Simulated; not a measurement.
# F3RbCa, a composed functional: a self-consistent calculation at fixed positions

Program: an electronic-structure code (development build), plane waves with its own PAW datasets. The cell is strained, with displaced atoms. It was generated, and needn't be a real material.

## Input

Lengths are in Å, energies in eV and positions fractional. Keys for the starting density, mixing and convergence are left out.

```yaml
crystal:
  lattice:
    - [4.409066, 0.014445, -0.086081]
    - [0.014445, 4.423237, 0.028013]
    - [-0.086081, 0.028013, 4.463051]
  atoms:
    - { symbol: F, position: [0.99611, 0.518193, 0.445674] }
    - { symbol: F, position: [0.484531, 0.998265, 0.499928] }
    - { symbol: F, position: [0.489938, 0.517112, 0.975185] }
    - { symbol: Rb, position: [0.967329, 0.01422, 0.985802] }
    - { symbol: Ca, position: [0.513481, 0.501051, 0.514071] }
kpoints:
  mp_grid: { grid: [4, 4, 4], shift: [0.5, 0.0, 0.5] }
magnetization:
  spin_polarized: false
scf:
  occupations: { method: fermi_dirac }
  lower_state_search: "off"
hamiltonian:
  pseudopotentials: { kind: paw }
  xc:
    exchange: { pbe: { weight: 1.0, kappa: 1.18, mu: 0.2575 } }
    correlation: lda
basis:
  ecutwfc: 420
```

## Result

- Free energy: -7665.8716 eV per cell, -1533.1743 eV per atom (its zero depends on the PAW datasets)
- Energy extrapolated to zero smearing: -7665.8716 eV per cell
- Valence electrons: 40
- k-points at the start of the run: 32
- Spin: not polarised

Electrons near each atom are the smooth valence density's integral over a sphere (radii in Å: F 0.96, Rb 1.40, Ca 1.40). The spheres may overlap, only waves up to 11 Å⁻¹ are summed, and the values aren't ionic charges.

| Atom | Electrons |
|---|---|
| F 1 | 6.76 |
| F 2 | 6.76 |
| F 3 | 6.76 |
| Rb 4 | 7.47 |
| Ca 5 | 8.77 |

Long-wave Fourier components of the smooth valence density, as the integral over the cell of the density times exp(-iG·r), in electrons:

| h k l | d, Å | Re | Im |
|---|---|---|---|
| 0 0 1 | 4.460 | -7.39 | 0.01 |
| 0 1 0 | 4.423 | -7.62 | 1.01 |
| 1 0 0 | 4.407 | -7.73 | 0.95 |
| 1 0 -1 | 3.197 | 4.97 | 3.45 |
| 0 1 1 | 3.161 | 4.48 | 0.40 |
| 1 1 0 | 3.132 | 4.58 | -0.38 |
| 0 1 -1 | 3.121 | 4.09 | -1.40 |
| 1 -1 0 | 3.111 | 4.32 | 0.50 |
| 1 0 1 | 3.075 | 4.68 | -2.46 |
| 1 -1 -1 | 2.596 | 13.5 | 0.13 |
| 1 1 -1 | 2.586 | 13.1 | -2.51 |
| 1 1 1 | 2.541 | 13.3 | 3.91 |
| 1 -1 1 | 2.509 | 12.3 | 6.35 |
| 0 0 2 | 2.230 | 19.0 | 3.95 |

This state isn't known to be the ground state.
